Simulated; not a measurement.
# NiF6Pt, a composed functional: a self-consistent calculation at fixed positions

Program: an electronic-structure code (development build), plane waves with its own PAW datasets. The cell is a slab in vacuum. It was generated, and needn't be a real material.

## Input

Lengths are in Å, energies in eV and positions fractional. Keys for the starting density, mixing and convergence are left out.

```yaml
crystal:
  lattice:
    - [5.108749, 0.0, 0.0]
    - [-2.457701, -4.850355, 0.0]
    - [0.0, 0.0, 20.56287542]
  atoms:
    - { symbol: Ni, position: [0.207021, 0.712355, 0.56056557], spin: 2.0 }
    - { symbol: F, position: [0.091823, 0.869674, 0.48607089] }
    - { symbol: F, position: [0.637458, 0.938137, 0.53842489] }
    - { symbol: F, position: [0.593699, 0.768996, 0.41336631] }
    - { symbol: F, position: [0.683395, 0.293661, 0.43827935] }
    - { symbol: F, position: [0.773386, 0.489537, 0.58663369] }
    - { symbol: F, position: [0.166339, 0.391268, 0.51144839] }
    - { symbol: Pt, position: [0.881759, 0.082275, 0.46102385] }
kpoints:
  mp_grid: { grid: [4, 4, 1], shift: [0.0, 0.0, 0.0] }
magnetization:
  spin_polarized: true
scf:
  occupations: { method: fermi_dirac }
hamiltonian:
  pseudopotentials: { kind: paw }
  xc:
    exchange: { pbe: { weight: 1.0, kappa: 0.906, mu: 0.1285 } }
    correlation: { pbe: 1.0 }
efield:
  axis: 3
  dipole_correction: true
basis:
  ecutwfc: 420
```

## Result

- Free energy: -22969.0491 eV per cell, -2871.1311 eV per atom (its zero depends on the PAW datasets)
- Energy extrapolated to zero smearing: -22968.9508 eV per cell
- Valence electrons: 78
- k-points at the start of the run: 10
- Spin: collinear
- Total spin moment of the cell: about 1.6 μB

Electrons near each atom are the smooth valence density's integral over a sphere (radii in Å: Ni 1.38, F 0.96, Pt 1.40). The spheres may overlap, only waves up to 11 Å⁻¹ are summed, and the values aren't ionic charges. The spin moments are the program's own, from other spheres that don't overlap.

| Atom | Electrons | Spin moment, μB |
|---|---|---|
| Ni 1 | 17.19 | 1.54 |
| F 2 | 6.69 | 0.07 |
| F 3 | 6.66 | -0.04 |
| F 4 | 6.62 | -0.02 |
| F 5 | 6.64 | -0.01 |
| F 6 | 6.56 | 0.19 |
| F 7 | 6.70 | 0.08 |
| Pt 8 | 17.30 | -0.20 |

Long-wave Fourier components of the smooth valence density, as its integral over the cell times exp(-iG·r), in electrons:

| h k l | d, Å | Re | Im |
|---|---|---|---|
| 0 0 1 | 20.563 | -72.8 | 1.21 |
| 0 0 2 | 10.281 | 58.5 | -2.12 |
| 0 0 3 | 6.854 | -38.6 | 2.51 |
| 0 0 4 | 5.141 | 17.6 | -2.26 |
| 0 1 0 | 4.850 | 6.42 | 11.0 |
| 0 1 1 | 4.721 | -12.9 | -16.4 |
| 0 1 -1 | 4.721 | -1.15 | -2.87 |
| 1 0 0 | 4.557 | 11.7 | 6.30 |
| 1 -1 0 | 4.483 | -14.4 | 13.7 |
| 1 0 1 | 4.449 | -4.60 | -2.87 |
| 1 0 -1 | 4.449 | -19.2 | -7.08 |
| 0 1 2 | 4.387 | 19.8 | 17.8 |
| 0 1 -2 | 4.387 | -2.77 | -6.01 |
| 1 -1 1 | 4.380 | 18.6 | -20.9 |

This state isn't known to be the ground state.
